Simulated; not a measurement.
# CrKP2S7, r2SCAN: a self-consistent calculation at fixed positions

Program: an electronic-structure code (development build), plane waves with its own PAW datasets. The cell matches entry 1526724 of the Crystallography Open Database, at 0.977 times its volume per atom.

## Input

Lengths are in Å, energies in eV and positions fractional. Keys for the starting density, mixing and convergence are left out.

```yaml
crystal:
  lattice:
    - [4.223988, 4.754902, 0.0]
    - [4.223988, -4.754902, 0.0]
    - [0.86859, 0.0, -6.195272]
  atoms:
    - { symbol: Cr, position: [0.5, 0.5, 0.0] }
    - { symbol: K, position: [0.0962, 0.9038, 0.5] }
    - { symbol: P, position: [0.0484, 0.3548, 0.9204] }
    - { symbol: P, position: [0.6452, 0.9516, 0.0796] }
    - { symbol: S, position: [0.8191, 0.4725, 0.769] }
    - { symbol: S, position: [0.5275, 0.1809, 0.231] }
    - { symbol: S, position: [0.5124, 0.8556, 0.8219] }
    - { symbol: S, position: [0.1444, 0.4876, 0.1781] }
    - { symbol: S, position: [0.3128, 0.3676, 0.7164] }
    - { symbol: S, position: [0.6324, 0.6872, 0.2836] }
    - { symbol: S, position: [0.9772, 0.0228, 0.0] }
kpoints:
  mp_grid: { grid: [3, 3, 3], shift: [0.0, 0.0, 0.5] }
magnetization:
  spin_polarized: false
scf:
  occupations: { method: cold, width: 0.0113 }
  lower_state_search: "off"
hamiltonian:
  pseudopotentials: { kind: paw }
  xc: r2scan
basis:
  ecutwfc: 500
```

## Result

- Free energy: -12789.6975 eV per cell, -1162.6998 eV per atom (its zero depends on the PAW datasets)
- Energy extrapolated to zero smearing: -12789.6975 eV per cell
- Valence electrons: 75
- k-points at the start of the run: 10
- Spin: not polarised

Electrons near each atom are the smooth valence density's integral over a sphere (radii in Å: Cr 1.40, K 1.40, P 1.39, S 1.32). The spheres may overlap, only waves up to 11 Å⁻¹ are summed, and the values aren't ionic charges.

| Atom | Electrons |
|---|---|
| Cr 1 | 13.45 |
| K 2 | 7.80 |
| P 3 | 5.76 |
| P 4 | 5.76 |
| S 5 | 5.53 |
| S 6 | 5.53 |
| S 7 | 5.51 |
| S 8 | 5.51 |
| S 9 | 5.52 |
| S 10 | 5.52 |
| S 11 | 5.56 |

Long-wave Fourier components of the smooth valence density, as its integral over the cell times exp(-iG·r), in electrons:

| h k l | d, Å | Re | Im |
|---|---|---|---|
| 0 1 0 | 6.281 | -10.1 | 0.78 |
| 1 0 0 | 6.281 | -10.1 | -0.78 |
| 0 0 1 | 6.195 | 20.0 | 0.00 |
| 1 -1 0 | 4.755 | 14.3 | 3.78 |
| 0 1 1 | 4.660 | -9.92 | -8.36 |
| 1 0 1 | 4.660 | -9.92 | 8.36 |
| 0 1 -1 | 4.197 | -13.6 | -1.73 |
| 1 0 -1 | 4.197 | -13.6 | 1.73 |
| 1 1 0 | 4.183 | 5.94 | 0.00 |
| 1 -1 1 | 3.772 | 6.85 | 11.9 |
| 1 -1 -1 | 3.772 | 6.85 | 11.9 |
| 1 1 1 | 3.714 | 9.41 | 0.00 |
| 1 1 -1 | 3.263 | -2.04 | 0.00 |
| 0 2 0 | 3.141 | 15.8 | 9.58 |

This state isn't known to be the ground state.
